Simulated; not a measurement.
# Pd2TbSi2, r2SCAN: a self-consistent calculation at fixed positions

Program: an electronic-structure code (development build), plane waves with its own PAW datasets. The cell is a known structure type with other elements put in, then strained and with its atoms displaced. It was generated, and needn't be a real material.

## Input

Lengths are in Å, energies in eV and positions fractional. Keys for the starting density, mixing and convergence are left out.

```yaml
crystal:
  lattice:
    - [-0.116362, 4.071222, -0.038218]
    - [4.118453, -0.116362, -0.096976]
    - [2.117867, 2.02347, -4.924716]
  atoms:
    - { symbol: Pd, position: [0.758803, 0.253184, 0.510045] }
    - { symbol: Pd, position: [0.232359, 0.73212, 0.465325] }
    - { symbol: Tb, position: [0.015572, 0.001212, 0.994135] }
    - { symbol: Si, position: [0.321871, 0.366644, 0.261122] }
    - { symbol: Si, position: [0.610658, 0.536372, 0.773811] }
kpoints:
  mp_grid: { grid: [5, 5, 4], shift: [0.5, 0.0, 0.0] }
magnetization:
  spin_polarized: false
scf:
  occupations: { method: gaussian, width: 0.1357 }
  lower_state_search: standard
hamiltonian:
  pseudopotentials: { kind: paw }
  xc: r2scan
basis:
  ecutwfc: 500
```

## Result

- Free energy: -25204.0123 eV per cell, -5040.8025 eV per atom (its zero depends on the PAW datasets)
- Energy extrapolated to zero smearing: -25203.9947 eV per cell
- Valence electrons: 63
- k-points at the start of the run: 51
- Spin: not polarised

Electrons near each atom are the smooth valence density's integral over a sphere (radii in Å: Pd 1.40, Tb 1.40, Si 1.40). The spheres may overlap, only waves up to 11 Å⁻¹ are summed, and the values aren't ionic charges.

| Atom | Electrons |
|---|---|
| Pd 1 | 17.89 |
| Pd 2 | 17.81 |
| Tb 3 | 16.86 |
| Si 4 | 4.25 |
| Si 5 | 3.89 |

Long-wave Fourier components of the smooth valence density, as the integral over the cell of the density times exp(-iG·r), in electrons:

| h k l | d, Å | Re | Im |
|---|---|---|---|
| 0 0 1 | 4.852 | -14.3 | -1.78 |
| 0 1 1 | 3.852 | 17.3 | 0.66 |
| 1 0 1 | 3.778 | 4.50 | -1.79 |
| 1 0 0 | 3.722 | 13.4 | -1.74 |
| 0 1 0 | 3.720 | 8.66 | -1.13 |
| 1 -1 0 | 2.977 | -9.79 | -0.79 |
| 1 1 1 | 2.811 | -8.46 | -3.21 |
| 0 1 2 | 2.604 | 4.44 | -0.64 |
| 1 -1 -1 | 2.560 | 29.6 | -3.22 |
| 1 0 2 | 2.558 | 17.8 | 1.07 |
| 1 -1 1 | 2.515 | 29.9 | 0.53 |
| 1 0 -1 | 2.506 | 11.7 | -1.13 |
| 0 1 -1 | 2.484 | 8.73 | -0.20 |
| 1 1 2 | 2.484 | 27.0 | 3.66 |

This state isn't known to be the ground state. Spin polarisation was switched off, and a magnetic state may lie much lower.
